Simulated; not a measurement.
# Ti2Ge4, RPBE +U: a self-consistent calculation at fixed positions

Program: an electronic-structure code (development build), plane waves with its own PAW datasets. The cell matches entry 1539268 of the Crystallography Open Database, at 1.001 times its volume per atom.

## Input

Lengths are in Å, energies in eV and positions fractional. Keys for the starting density, mixing and convergence are left out.

```yaml
crystal:
  lattice:
    - [0.0, 2.515537, 4.297917]
    - [0.0, -2.515537, 4.297917]
    - [4.432946, 2.515537, 0.0]
  atoms:
    - { symbol: Ti, position: [0.0, 0.0, 0.0], spin: 1, spin_axis: [0.86972, 0.49354, 0.0] }
    - { symbol: Ti, position: [0.25, 0.25, 0.5], spin: -1, spin_axis: [0.86972, 0.49354, 0.0] }
    - { symbol: Ge, position: [0.667, 0.333, 0.666] }
    - { symbol: Ge, position: [0.333, 0.667, 0.334] }
    - { symbol: Ge, position: [0.583, 0.917, 0.834] }
    - { symbol: Ge, position: [0.917, 0.583, 0.166] }
kpoints:
  mp_grid: { grid: [5, 5, 4], shift: [0.5, 0.5, 0.0] }
magnetization:
  noncollinear: true
  spin_orbit: false
scf:
  occupations: { method: cold, width: 0.0945 }
hamiltonian:
  pseudopotentials: { kind: paw }
  xc: rpbe
  hubbard:
    projectors: all-electron-ortho-atomic
    sites: [{ species: Ti, l: d, u_eff: 4.37 }]
basis:
  ecutwfc: 420
```

## Result

- Free energy: -22204.1774 eV per cell, -3700.6962 eV per atom (its zero depends on the PAW datasets)
- Energy extrapolated to zero smearing: -22204.1774 eV per cell
- Valence electrons: 80
- k-points at the start of the run: 60
- Spin: spinor wavefunctions
- Total spin moment of the cell: about (0.0, 0.0, 0.0) μB

Electrons near each atom are the smooth valence density's integral over a sphere (radii in Å: Ti 1.40, Ge 1.40). The spheres may overlap, only waves up to 11 Å⁻¹ are summed, and the values aren't ionic charges. The spin moments are the program's own, under a smooth weight round each atom that overlaps its neighbours', so an atom can show some of a neighbour's spin and they needn't add up to the total.

| Atom | Electrons | Spin moment (x, y, z), μB |
|---|---|---|
| Ti 1 | 10.94 | 0.83, 0.47, 0.00 |
| Ti 2 | 10.94 | -0.83, -0.47, 0.00 |
| Ge 3 | 13.14 | 0.02, 0.01, 0.00 |
| Ge 4 | 13.14 | 0.02, 0.01, 0.00 |
| Ge 5 | 13.14 | -0.02, -0.01, 0.00 |
| Ge 6 | 13.14 | -0.02, -0.01, 0.00 |

Eigenvalues of the Hubbard occupation matrices (spin and orbital together):

- Ti 1 3d: 0.13 0.14 0.16 0.17 0.24 0.24 0.25 0.30 0.59 0.74
- Ti 2 3d: 0.13 0.14 0.16 0.17 0.24 0.24 0.25 0.30 0.59 0.74

Long-wave Fourier components of the smooth valence density, as its integral over the cell times exp(-iG·r), in electrons:

| h k l | d, Å | Re | Im |
|---|---|---|---|
| 0 1 0 | 3.900 | -2.25 | 2.25 |
| 0 1 -1 | 3.900 | -2.25 | -2.25 |
| 1 0 0 | 3.900 | -2.25 | 2.25 |
| 1 0 1 | 3.900 | -2.25 | -2.25 |
| 1 1 1 | 3.086 | -4.97 | 0.00 |
| 1 1 -1 | 3.086 | -4.97 | 0.00 |
| 0 1 1 | 2.443 | 23.0 | 23.0 |
| 0 1 -2 | 2.443 | 23.0 | -23.0 |
| 1 0 2 | 2.443 | 23.0 | -23.0 |
| 1 0 -1 | 2.443 | 23.0 | 23.0 |
| 1 2 0 | 2.397 | -2.50 | -2.50 |
| 1 2 -1 | 2.397 | -2.50 | 2.50 |
| 2 1 0 | 2.397 | -2.50 | -2.50 |
| 2 1 1 | 2.397 | -2.50 | 2.50 |

A later search on this cell and these settings reached a lower state, so the state above isn't the ground state.
